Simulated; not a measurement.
# O7As2Zn2, a composed functional: a self-consistent calculation at fixed positions

Program: an electronic-structure code (development build), plane waves with its own PAW datasets. The cell is a known structure type with other elements put in, at an estimated volume. It was generated, and needn't be a real material.

## Input

Lengths are in Å, energies in eV and positions fractional. Keys for the starting density, mixing and convergence are left out.

```yaml
crystal:
  lattice:
    - [3.278166, 4.235625, 0.0]
    - [3.278166, -4.235625, 0.0]
    - [1.13731, 0.0, -4.602557]
  atoms:
    - { symbol: O, position: [0.395, 0.065, 0.292] }
    - { symbol: O, position: [0.935, 0.605, 0.708] }
    - { symbol: O, position: [0.605, 0.935, 0.708] }
    - { symbol: O, position: [0.065, 0.395, 0.292] }
    - { symbol: As, position: [0.23, 0.23, 0.108] }
    - { symbol: As, position: [0.77, 0.77, 0.892] }
    - { symbol: O, position: [0.406, 0.406, 0.761] }
    - { symbol: O, position: [0.594, 0.594, 0.239] }
    - { symbol: O, position: [0.0, 0.0, 0.0] }
    - { symbol: Zn, position: [0.303, 0.697, 0.5] }
    - { symbol: Zn, position: [0.697, 0.303, 0.5] }
kpoints:
  mp_grid: { grid: [4, 4, 4], shift: [0.5, 0.5, 0.0] }
magnetization:
  spin_polarized: false
scf:
  occupations: { method: fermi_dirac }
  lower_state_search: "off"
hamiltonian:
  pseudopotentials: { kind: paw }
  xc: { exchange: { b88: 0.33, pbe: 0.67 }, correlation: lda }
basis:
  ecutwfc: 420
```

## Result

- Free energy: -20529.3384 eV per cell, -1866.3035 eV per atom (its zero depends on the PAW datasets)
- Energy extrapolated to zero smearing: -20529.3384 eV per cell
- Valence electrons: 96
- k-points at the start of the run: 22
- Spin: not polarised

Electrons near each atom are the smooth valence density's integral over a sphere (radii in Å: O 0.95, As 1.40, Zn 1.40). The spheres may overlap, only waves up to 11 Å⁻¹ are summed, and the values aren't ionic charges.

| Atom | Electrons |
|---|---|
| O 1 | 5.88 |
| O 2 | 5.88 |
| O 3 | 5.88 |
| O 4 | 5.88 |
| As 5 | 16.73 |
| As 6 | 16.73 |
| O 7 | 5.79 |
| O 8 | 5.79 |
| O 9 | 5.98 |
| Zn 10 | 11.55 |
| Zn 11 | 11.55 |

Long-wave Fourier components of the smooth valence density, as its integral over the cell times exp(-iG·r), in electrons:

| h k l | d, Å | Re | Im |
|---|---|---|---|
| 0 1 0 | 5.089 | -5.85 | 0.00 |
| 1 0 0 | 5.089 | -5.85 | 0.00 |
| 0 0 1 | 4.603 | -0.71 | 0.00 |
| 1 -1 0 | 4.236 | 13.6 | 0.00 |
| 0 1 1 | 3.795 | -5.65 | 0.00 |
| 1 0 1 | 3.795 | -5.65 | 0.00 |
| 1 1 0 | 3.182 | -12.3 | 0.00 |
| 0 1 -1 | 3.128 | 27.7 | 0.00 |
| 1 0 -1 | 3.128 | 27.7 | 0.00 |
| 1 -1 1 | 3.117 | 36.5 | 0.00 |
| 1 -1 -1 | 3.117 | 36.5 | 0.00 |
| 1 1 1 | 2.972 | -37.7 | 0.00 |
| 1 -2 0 | 2.581 | 10.5 | 0.00 |
| 2 -1 0 | 2.581 | 10.5 | 0.00 |

This state isn't known to be the ground state.
